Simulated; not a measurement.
# CaF6Ti, r2SCAN +U: a self-consistent calculation at fixed positions

Program: an electronic-structure code (development build), plane waves with its own PAW datasets. The cell matches entry 1533036 of the Crystallography Open Database, at 1.034 times its volume per atom.

## Input

Lengths are in Å, energies in eV and positions fractional. Keys for the starting density, mixing and convergence are left out.

```yaml
crystal:
  lattice:
    - [2.91796025, 1.68468089, 4.76500735]
    - [-2.91796025, 1.68468089, 4.76500735]
    - [0.0, -3.36937189, 4.76500735]
  atoms:
    - { symbol: Ca, position: [0.5, 0.5, 0.5] }
    - { symbol: F, position: [0.234, 0.724, 0.234] }
    - { symbol: F, position: [0.234, 0.234, 0.724] }
    - { symbol: F, position: [0.724, 0.234, 0.234] }
    - { symbol: F, position: [0.766, 0.276, 0.766] }
    - { symbol: F, position: [0.276, 0.766, 0.766] }
    - { symbol: F, position: [0.766, 0.766, 0.276] }
    - { symbol: Ti, position: [0.0, 0.0, 0.0] }
kpoints:
  mp_grid: { grid: [4, 4, 4], shift: [0.0, 0.0, 0.0] }
magnetization:
  spin_polarized: false
scf:
  occupations: { method: fermi_dirac, width: 0.0137 }
hamiltonian:
  pseudopotentials: { kind: paw }
  xc: r2scan
  hubbard:
    projectors: all-electron-ortho-atomic
    sites: [{ species: Ti, l: d, u: 4.42, j: 0.59 }]
basis:
  ecutwfc: 500
```

## Result

- Free energy: -9194.5440 eV per cell, -1149.3180 eV per atom (its zero depends on the PAW datasets)
- Energy extrapolated to zero smearing: -9194.5440 eV per cell
- Valence electrons: 64
- k-points at the start of the run: 13
- Spin: not polarised

Electrons near each atom are the smooth valence density's integral over a sphere (radii in Å: Ca 1.40, F 0.96, Ti 1.40). The spheres may overlap, only waves up to 11 Å⁻¹ are summed, and the values aren't ionic charges.

| Atom | Electrons |
|---|---|
| Ca 1 | 8.63 |
| F 2 | 6.75 |
| F 3 | 6.75 |
| F 4 | 6.75 |
| F 5 | 6.75 |
| F 6 | 6.75 |
| F 7 | 6.75 |
| Ti 8 | 11.42 |

Eigenvalues of the Hubbard occupation matrices (for one spin):

- Ti 8 3d: 0.12 0.13 0.13 0.25 0.25

Long-wave Fourier components of the smooth valence density, as the integral over the cell of the density times exp(-iG·r), in electrons:

| h k l | d, Å | Re | Im |
|---|---|---|---|
| 0 1 0 | 4.765 | 2.03 | 0.00 |
| 0 0 1 | 4.765 | 2.03 | 0.00 |
| 1 0 0 | 4.765 | 2.03 | 0.00 |
| 1 1 1 | 4.765 | 15.5 | 0.00 |
| 1 1 0 | 4.127 | 27.2 | 0.00 |
| 0 1 1 | 4.127 | 27.2 | 0.00 |
| 1 0 1 | 4.127 | 27.2 | 0.00 |
| 0 1 -1 | 2.918 | 1.39 | 0.00 |
| 1 0 -1 | 2.918 | 1.39 | 0.00 |
| 1 -1 0 | 2.918 | 1.39 | 0.00 |
| 1 2 1 | 2.918 | 2.27 | 0.00 |
| 2 1 1 | 2.918 | 2.27 | 0.00 |
| 1 1 2 | 2.918 | 2.27 | 0.00 |
| 1 1 -1 | 2.488 | -2.40 | 0.00 |

This state isn't known to be the ground state.
